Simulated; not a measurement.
# F2LaOs2, a composed functional: a self-consistent calculation at fixed positions

Program: an electronic-structure code (development build), plane waves with its own PAW datasets. The cell is a known structure type with other elements put in, at an estimated volume. It was generated, and needn't be a real material.

## Input

Lengths are in Å, energies in eV and positions fractional. Keys for the starting density, mixing and convergence are left out.

```yaml
crystal:
  lattice:
    - [0.0, 3.956753, 0.0]
    - [3.956753, 0.0, 0.0]
    - [1.978377, 1.978377, -4.755608]
  atoms:
    - { symbol: F, position: [0.376, 0.376, 0.248] }
    - { symbol: F, position: [0.624, 0.624, 0.752] }
    - { symbol: La, position: [0.0, 0.0, 0.0] }
    - { symbol: Os, position: [0.75, 0.25, 0.5] }
    - { symbol: Os, position: [0.25, 0.75, 0.5] }
kpoints:
  mp_grid: { grid: [3, 3, 3], shift: [0, 0, 0] }
magnetization:
  spin_polarized: false
scf:
  occupations: { method: fermi_dirac }
hamiltonian:
  pseudopotentials: { kind: paw }
  xc:
    exchange: pbe
    correlation: pbe
    exx: { coeff: 0.282, omega: 0.297 }
basis:
  ecutwfc: 420
```

## Result

The hybrid ran on the mesh above. Its free energy and density were then corrected to a 5×5×4 mesh, by adding the change that a PBE run showed between the two meshes.

- Free energy: -30636.0877 eV per cell, -6127.2175 eV per atom (its zero depends on the PAW datasets)
- Valence electrons: 57
- k-points at the start of the run: 6
- Spin: not polarised

Electrons near each atom are the smooth valence density's integral over a sphere (radii in Å: F 0.96, La 1.40, Os 1.40). The spheres may overlap, only waves up to 11 Å⁻¹ are summed, and the values aren't ionic charges.

| Atom | Electrons |
|---|---|
| F 1 | 6.76 |
| F 2 | 6.76 |
| La 3 | 8.31 |
| Os 4 | 14.79 |
| Os 5 | 14.79 |

Long-wave Fourier components of the smooth valence density, as its integral over the cell times exp(-iG·r), in electrons:

| h k l | d, Å | Re | Im |
|---|---|---|---|
| 0 0 1 | 4.756 | -18.1 | 0.00 |
| 0 1 0 | 3.653 | -2.93 | 0.00 |
| 0 1 1 | 3.653 | -2.93 | 0.00 |
| 1 0 0 | 3.653 | -2.93 | 0.00 |
| 1 0 1 | 3.653 | -2.93 | 0.00 |
| 1 1 1 | 2.798 | -2.81 | 0.00 |
| 1 -1 0 | 2.798 | -2.81 | 0.00 |
| 0 1 2 | 2.474 | 9.05 | 0.00 |
| 0 1 -1 | 2.474 | 9.05 | 0.00 |
| 1 0 2 | 2.474 | 9.05 | 0.00 |
| 1 0 -1 | 2.474 | 9.05 | 0.00 |
| 1 -1 1 | 2.412 | 16.7 | 0.00 |
| 1 -1 -1 | 2.412 | 16.7 | 0.00 |
| 1 1 0 | 2.412 | 16.7 | 0.00 |

This state isn't known to be the ground state.
